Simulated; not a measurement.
# SnI4, a composed functional: a self-consistent calculation at fixed positions

Program: an electronic-structure code (development build), plane waves with its own PAW datasets. The cell is disordered. It was generated, and needn't be a real material.

## Input

Lengths are in Å, energies in eV and positions fractional. Keys for the starting density, mixing and convergence are left out.

```yaml
crystal:
  lattice:
    - [5.742342, 0.35778, -0.477014]
    - [-0.388796, 6.203327, -0.224288]
    - [-0.308795, 0.457225, 6.429114]
  atoms:
    - { symbol: Sn, position: [0.865699, 0.324425, 0.114457] }
    - { symbol: I, position: [0.806607, 0.84505, 0.847342] }
    - { symbol: I, position: [0.742155, 0.351907, 0.581806] }
    - { symbol: I, position: [0.375618, 0.976586, 0.188] }
    - { symbol: I, position: [0.306582, 0.519797, 0.85226] }
kpoints:
  mp_grid: { grid: [3, 3, 3], shift: [0.0, 0.0, 0.5] }
magnetization:
  spin_polarized: false
scf:
  occupations: { method: gaussian, width: 0.0101 }
  lower_state_search: "off"
hamiltonian:
  pseudopotentials: { kind: paw }
  xc: { exchange: { rpbe: 0.37, slater: 0.63 }, correlation: pbe }
basis:
  ecutwfc: 420
```

## Result

- Free energy: -35415.4591 eV per cell, -7083.0918 eV per atom (its zero depends on the PAW datasets)
- Energy extrapolated to zero smearing: -35415.4588 eV per cell
- Valence electrons: 82
- k-points at the start of the run: 14
- Spin: not polarised

Electrons near each atom are the smooth valence density's integral over a sphere (radii in Å: Sn 1.40, I 1.40). The spheres may overlap, only waves up to 11 Å⁻¹ are summed, and the values aren't ionic charges.

| Atom | Electrons |
|---|---|
| Sn 1 | 11.83 |
| I 2 | 14.92 |
| I 3 | 14.96 |
| I 4 | 14.94 |
| I 5 | 14.92 |

Long-wave Fourier components of the smooth valence density, as its integral over the cell times exp(-iG·r), in electrons:

| h k l | d, Å | Re | Im |
|---|---|---|---|
| 0 0 1 | 6.397 | 19.1 | 9.78 |
| 0 1 0 | 6.215 | -5.80 | -6.16 |
| 1 0 0 | 5.727 | -3.36 | 12.8 |
| 1 0 -1 | 4.561 | 12.3 | -13.4 |
| 0 1 1 | 4.546 | -4.71 | -7.14 |
| 0 1 -1 | 4.375 | 13.8 | 26.9 |
| 1 1 0 | 4.227 | 5.12 | -5.08 |
| 1 -1 0 | 4.196 | -14.5 | 2.33 |
| 1 0 1 | 4.023 | -7.50 | -5.18 |
| 1 -1 -1 | 3.716 | 18.5 | -7.64 |
| 1 1 -1 | 3.640 | 17.9 | -0.45 |
| 1 1 1 | 3.423 | -34.8 | 14.4 |
| 1 -1 1 | 3.333 | -6.48 | 33.4 |
| 0 0 2 | 3.199 | -7.39 | -4.79 |

This state isn't known to be the ground state.
